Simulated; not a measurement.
# Ba2Hg4Ge4, a composed functional: a self-consistent calculation at fixed positions

Program: an electronic-structure code (development build), plane waves with its own PAW datasets. The cell is a known structure type with other elements put in, at an estimated volume, with no exact symmetry. It was generated, and needn't be a real material.

## Input

Lengths are in Å, energies in eV and positions fractional. Keys for the starting density, mixing and convergence are left out.

```yaml
crystal:
  lattice:
    - [4.80841824, -0.00331358, -0.00169464]
    - [-0.00331358, 4.80827693, 0.00836925]
    - [-0.00396358, 0.0195767, 11.21490987]
  atoms:
    - { symbol: Ba, position: [0.238802, 0.254534, 0.74865] }
    - { symbol: Ba, position: [0.746193, 0.744755, 0.250899] }
    - { symbol: Hg, position: [0.246852, 0.245151, 0.134436] }
    - { symbol: Hg, position: [0.750907, 0.751735, 0.868173] }
    - { symbol: Hg, position: [0.749184, 0.242947, 0.497468] }
    - { symbol: Hg, position: [0.2497, 0.752989, 0.503066] }
    - { symbol: Ge, position: [0.251215, 0.248144, 0.378523] }
    - { symbol: Ge, position: [0.757443, 0.750233, 0.621567] }
    - { symbol: Ge, position: [0.741425, 0.243783, 0.003002] }
    - { symbol: Ge, position: [0.246596, 0.757757, 0.998871] }
kpoints:
  mp_grid: { grid: [4, 4, 2], shift: [0.5, 0.0, 0.5] }
magnetization:
  spin_polarized: false
scf:
  occupations: { method: fermi_dirac }
  lower_state_search: "off"
hamiltonian:
  pseudopotentials: { kind: paw }
  xc:
    exchange: { pbe: { weight: 1.0, kappa: 1.298, mu: 0.12 } }
    correlation: pbesol
basis:
  ecutwfc: 420
```

## Result

- Free energy: -83401.3891 eV per cell, -8340.1389 eV per atom (its zero depends on the PAW datasets)
- Energy extrapolated to zero smearing: -83401.3432 eV per cell
- Valence electrons: 156
- k-points at the start of the run: 16
- Spin: not polarised

Electrons near each atom are the smooth valence density's integral over a sphere (radii in Å: Ba 1.40, Hg 1.40, Ge 1.40). The spheres may overlap, only waves up to 11 Å⁻¹ are summed, and the values aren't ionic charges.

| Atom | Electrons |
|---|---|
| Ba 1 | 7.36 |
| Ba 2 | 7.37 |
| Hg 3 | 18.65 |
| Hg 4 | 18.65 |
| Hg 5 | 18.68 |
| Hg 6 | 18.68 |
| Ge 7 | 12.84 |
| Ge 8 | 12.83 |
| Ge 9 | 12.70 |
| Ge 10 | 12.70 |

Long-wave Fourier components of the smooth valence density, as its integral over the cell times exp(-iG·r), in electrons:

| h k l | d, Å | Re | Im |
|---|---|---|---|
| 0 0 1 | 11.215 | -5.31 | -0.30 |
| 0 0 2 | 5.607 | 42.7 | -0.39 |
| 1 0 0 | 4.808 | 0.74 | -0.01 |
| 0 1 0 | 4.808 | 2.51 | 0.02 |
| 0 1 1 | 4.425 | -28.6 | -0.10 |
| 1 0 -1 | 4.420 | 26.8 | -0.62 |
| 1 0 1 | 4.418 | -27.6 | 1.04 |
| 0 1 -1 | 4.414 | 29.3 | 0.50 |
| 0 0 3 | 3.738 | -16.7 | 0.34 |
| 0 1 2 | 3.656 | -4.87 | 0.30 |
| 1 0 -2 | 3.651 | 7.22 | 1.20 |
| 1 0 2 | 3.649 | -8.48 | -0.34 |
| 0 1 -2 | 3.644 | 8.96 | 0.63 |
| 1 -1 0 | 3.402 | 8.22 | -0.99 |

This state isn't known to be the ground state.
